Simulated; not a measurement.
# F16Cs4As4, PBE: a self-consistent calculation at fixed positions

Program: an electronic-structure code (development build), plane waves with its own PAW datasets. The cell is a slab in vacuum. It was generated, and needn't be a real material.

## Input

Lengths are in Å, energies in eV and positions fractional. Keys for the starting density, mixing and convergence are left out.

```yaml
crystal:
  lattice:
    - [8.550707, 0.0, 0.0]
    - [-2.61093, 6.125154, 0.0]
    - [0.0, 0.0, 16.880064]
  atoms:
    - { symbol: F, position: [0.68587, 0.538583, 0.239145] }
    - { symbol: F, position: [0.658121, 0.494223, 0.534123] }
    - { symbol: F, position: [0.276366, 0.452092, 0.097093] }
    - { symbol: F, position: [0.270009, 0.429223, 0.384826] }
    - { symbol: Cs, position: [0.771017, 0.080761, 0.199897] }
    - { symbol: Cs, position: [0.74927, 0.080423, 0.480952] }
    - { symbol: Cs, position: [0.213358, 0.904508, 0.048677] }
    - { symbol: Cs, position: [0.195272, 0.879651, 0.34591] }
    - { symbol: F, position: [0.863396, 0.479582, 0.071386] }
    - { symbol: F, position: [0.84143, 0.475199, 0.359335] }
    - { symbol: F, position: [0.10766, 0.492651, 0.216927] }
    - { symbol: F, position: [0.095145, 0.494855, 0.50219] }
    - { symbol: As, position: [0.695584, 0.546612, 0.04556] }
    - { symbol: As, position: [0.665379, 0.520015, 0.337672] }
    - { symbol: As, position: [0.296681, 0.434945, 0.194801] }
    - { symbol: As, position: [0.262444, 0.425356, 0.486966] }
    - { symbol: F, position: [0.822498, 0.833819, 0.055915] }
    - { symbol: F, position: [0.811754, 0.81825, 0.341794] }
    - { symbol: F, position: [0.149057, 0.147226, 0.204946] }
    - { symbol: F, position: [0.120605, 0.131759, 0.493432] }
    - { symbol: F, position: [0.588284, 0.236485, 0.049503] }
    - { symbol: F, position: [0.562888, 0.21111, 0.339381] }
    - { symbol: F, position: [0.404133, 0.759352, 0.190569] }
    - { symbol: F, position: [0.370137, 0.741992, 0.479997] }
kpoints:
  mp_grid: { grid: [3, 3, 1], shift: [0.5, 0.0, 0.0] }
magnetization:
  spin_polarized: false
scf:
  occupations: { method: fermi_dirac }
  lower_state_search: "off"
hamiltonian:
  pseudopotentials: { kind: paw }
  xc: pbe
basis:
  ecutwfc: 420
```

## Result

- Free energy: -55049.7977 eV per cell, -2293.7416 eV per atom (its zero depends on the PAW datasets)
- Energy extrapolated to zero smearing: -55049.6605 eV per cell
- Valence electrons: 208
- k-points at the start of the run: 5
- Spin: not polarised

Electrons near each atom are the smooth valence density's integral over a sphere (radii in Å: F 0.96, Cs 1.40, As 1.40). The spheres may overlap, only waves up to 11 Å⁻¹ are summed, and the values aren't ionic charges.

| Atom | Electrons |
|---|---|
| F 1 | 6.82 |
| F 2 | 6.52 |
| F 3 | 6.81 |
| F 4 | 6.77 |
| Cs 5 | 6.69 |
| Cs 6 | 6.68 |
| Cs 7 | 6.67 |
| Cs 8 | 6.69 |
| F 9 | 6.76 |
| F 10 | 6.81 |
| F 11 | 6.71 |
| F 12 | 6.79 |
| As 13 | 14.93 |
| As 14 | 15.87 |
| As 15 | 15.34 |
| As 16 | 15.59 |
| F 17 | 6.73 |
| F 18 | 6.73 |
| F 19 | 6.73 |
| F 20 | 6.71 |
| F 21 | 6.69 |
| F 22 | 6.72 |
| F 23 | 6.69 |
| F 24 | 6.69 |

Long-wave Fourier components of the smooth valence density, as the integral over the cell of the density times exp(-iG·r), in electrons:

| h k l | d, Å | Re | Im |
|---|---|---|---|
| 0 0 1 | 16.880 | -19.4 | -110 |
| 0 0 2 | 8.440 | 27.1 | -8.93 |
| 1 0 0 | 7.866 | -8.93 | -0.34 |
| 1 0 1 | 7.130 | -1.70 | 23.2 |
| 1 0 -1 | 7.130 | -2.53 | 10.4 |
| 1 -1 0 | 6.138 | 24.7 | -0.22 |
| 0 1 0 | 6.125 | -62.5 | -7.84 |
| 1 -1 1 | 5.769 | -1.00 | -35.5 |
| 1 -1 -1 | 5.769 | -0.12 | -6.92 |
| 0 1 1 | 5.758 | 5.25 | 41.4 |
| 0 1 -1 | 5.758 | 11.2 | -23.3 |
| 1 0 2 | 5.754 | -7.90 | -1.25 |
| 1 0 -2 | 5.754 | 13.2 | 1.85 |
| 0 0 3 | 5.627 | -14.6 | -26.3 |

This state isn't known to be the ground state.
